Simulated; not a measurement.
# Pb4S4Ba2, a composed functional: a self-consistent calculation at fixed positions

Program: an electronic-structure code (development build), plane waves with its own PAW datasets. The cell is a known structure type with other elements put in, then strained and with its atoms displaced. It was generated, and needn't be a real material.

## Input

Lengths are in Å, energies in eV and positions fractional. Keys for the starting density, mixing and convergence are left out.

```yaml
crystal:
  lattice:
    - [4.942187, 0.02089, 0.0715]
    - [0.02089, 5.035369, 0.027356]
    - [0.173173, 0.066255, 12.021198]
  atoms:
    - { symbol: Pb, position: [0.005781, 0.491213, 0.867082] }
    - { symbol: Pb, position: [0.500133, 0.010523, 0.123238] }
    - { symbol: S, position: [0.001185, 0.993658, 0.997486] }
    - { symbol: S, position: [0.492407, 0.504543, 0.993111] }
    - { symbol: S, position: [0.992556, 0.503105, 0.637187] }
    - { symbol: S, position: [0.496013, 0.995052, 0.375726] }
    - { symbol: Ba, position: [0.018894, 0.485336, 0.257904] }
    - { symbol: Ba, position: [0.495567, 0.015508, 0.742364] }
    - { symbol: Pb, position: [0.017895, 0.984971, 0.49605] }
    - { symbol: Pb, position: [0.492694, 0.498421, 0.507208] }
kpoints:
  mp_grid: { grid: [4, 4, 2], shift: [0.0, 0.5, 0.0] }
magnetization:
  spin_polarized: false
scf:
  occupations: { method: methfessel_paxton, width: 0.0708 }
  lower_state_search: "off"
hamiltonian:
  pseudopotentials: { kind: paw }
  xc: { exchange: { pbe: 0.18, slater: 0.82 }, correlation: lda }
basis:
  ecutwfc: 420
```

## Result

- Free energy: -61859.2119 eV per cell, -6185.9212 eV per atom (its zero depends on the PAW datasets)
- Energy extrapolated to zero smearing: -61859.2111 eV per cell
- Valence electrons: 100
- k-points at the start of the run: 16
- Spin: not polarised

Electrons near each atom are the smooth valence density's integral over a sphere (radii in Å: Pb 1.40, S 1.32, Ba 1.40). The spheres may overlap, only waves up to 11 Å⁻¹ are summed, and the values aren't ionic charges.

| Atom | Electrons |
|---|---|
| Pb 1 | 11.98 |
| Pb 2 | 11.94 |
| S 3 | 5.15 |
| S 4 | 5.15 |
| S 5 | 5.21 |
| S 6 | 5.19 |
| Ba 7 | 7.31 |
| Ba 8 | 7.32 |
| Pb 9 | 12.03 |
| Pb 10 | 12.00 |

Long-wave Fourier components of the smooth valence density, as its integral over the cell times exp(-iG·r), in electrons:

| h k l | d, Å | Re | Im |
|---|---|---|---|
| 0 0 1 | 12.017 | -5.40 | 1.50 |
| 0 0 2 | 6.008 | 17.4 | 0.16 |
| 0 1 0 | 5.035 | -0.09 | -1.07 |
| 1 0 0 | 4.941 | -0.05 | -3.18 |
| 0 1 1 | 4.662 | 0.27 | -11.9 |
| 0 1 -1 | 4.626 | 0.19 | 8.77 |
| 1 0 1 | 4.616 | -0.66 | 9.83 |
| 1 0 -1 | 4.524 | 0.31 | -7.50 |
| 0 0 3 | 4.006 | -17.9 | -0.77 |
| 0 1 2 | 3.880 | 1.48 | -9.03 |
| 1 0 2 | 3.871 | -0.99 | 12.3 |
| 0 1 -2 | 3.839 | 1.93 | 13.0 |
| 1 0 -2 | 3.763 | -2.26 | -14.0 |
| 1 1 0 | 3.541 | -8.74 | 1.06 |

This state isn't known to be the ground state.
